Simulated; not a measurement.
# Ca4Cl4F4Ga, r2SCAN: a self-consistent calculation at fixed positions

Program: an electronic-structure code (development build), plane waves with its own PAW datasets. The cell is a crystal's, with a point defect. It was generated, and needn't be a real material.

## Input

Lengths are in Å, energies in eV and positions fractional. Keys for the starting density, mixing and convergence are left out.

```yaml
crystal:
  lattice:
    - [8.002199, -0.002483, -0.078851]
    - [-0.001241, 3.972749, -0.035616]
    - [-0.06903, -0.062359, 7.09408]
  atoms:
    - { symbol: Ca, position: [0.130213, 0.246951, 0.202448] }
    - { symbol: Ca, position: [0.646525, 0.249062, 0.198104] }
    - { symbol: Ca, position: [0.385432, 0.72577, 0.797363] }
    - { symbol: Ca, position: [0.876972, 0.734171, 0.802975] }
    - { symbol: Cl, position: [0.132293, 0.246716, 0.644029] }
    - { symbol: Cl, position: [0.631682, 0.212889, 0.642442] }
    - { symbol: Cl, position: [0.362577, 0.790159, 0.358135] }
    - { symbol: Cl, position: [0.877821, 0.737039, 0.341779] }
    - { symbol: F, position: [0.37057, 0.224202, 0.001037] }
    - { symbol: F, position: [0.865869, 0.269695, 0.978698] }
    - { symbol: F, position: [0.120941, 0.774535, 0.001515] }
    - { symbol: F, position: [0.644432, 0.771299, 0.015945] }
    - { symbol: Ga, position: [0.822429, 0.185194, 0.509826] }
kpoints:
  mp_grid: { grid: [3, 5, 3], shift: [0.5, 0.0, 0.5] }
magnetization:
  spin_polarized: false
scf:
  occupations: { method: fermi_dirac }
  lower_state_search: "off"
hamiltonian:
  pseudopotentials: { kind: paw }
  xc: r2scan
total_charge: 1
basis:
  ecutwfc: 500
```

## Result

- Free energy: -18679.3336 eV per cell, -1436.8718 eV per atom (its zero depends on the PAW datasets)
- Energy extrapolated to zero smearing: -18679.3164 eV per cell
- Valence electrons: 108
- k-points at the start of the run: 23
- Spin: not polarised

Electrons near each atom are the smooth valence density's integral over a sphere (radii in Å: Ca 1.40, Cl 1.28, F 0.96, Ga 1.40). The spheres may overlap, only waves up to 11 Å⁻¹ are summed, and the values aren't ionic charges.

| Atom | Electrons |
|---|---|
| Ca 1 | 8.30 |
| Ca 2 | 8.43 |
| Ca 3 | 8.25 |
| Ca 4 | 8.43 |
| Cl 5 | 6.23 |
| Cl 6 | 6.67 |
| Cl 7 | 6.22 |
| Cl 8 | 6.38 |
| F 9 | 6.72 |
| F 10 | 6.74 |
| F 11 | 6.73 |
| F 12 | 6.74 |
| Ga 13 | 13.24 |

Long-wave Fourier components of the smooth valence density, as its integral over the cell times exp(-iG·r), in electrons:

| h k l | d, Å | Re | Im |
|---|---|---|---|
| 1 0 0 | 8.001 | 6.82 | 12.0 |
| 0 0 1 | 7.092 | 10.8 | 0.41 |
| 1 0 -1 | 5.360 | -3.57 | -8.17 |
| 1 0 1 | 5.256 | -4.73 | -8.10 |
| 2 0 0 | 4.000 | -11.3 | 8.70 |
| 0 1 0 | 3.972 | 6.59 | -9.74 |
| 1 -1 0 | 3.559 | -8.57 | 5.73 |
| 1 1 0 | 3.557 | 7.47 | -1.85 |
| 0 0 2 | 3.546 | 8.50 | -1.08 |
| 2 0 -1 | 3.514 | 16.2 | -9.80 |
| 0 1 -1 | 3.492 | 4.97 | 10.7 |
| 2 0 1 | 3.456 | -7.61 | -4.87 |
| 0 1 1 | 3.440 | -11.8 | 8.00 |
| 1 0 -2 | 3.266 | 2.64 | 6.95 |

This state isn't known to be the ground state.
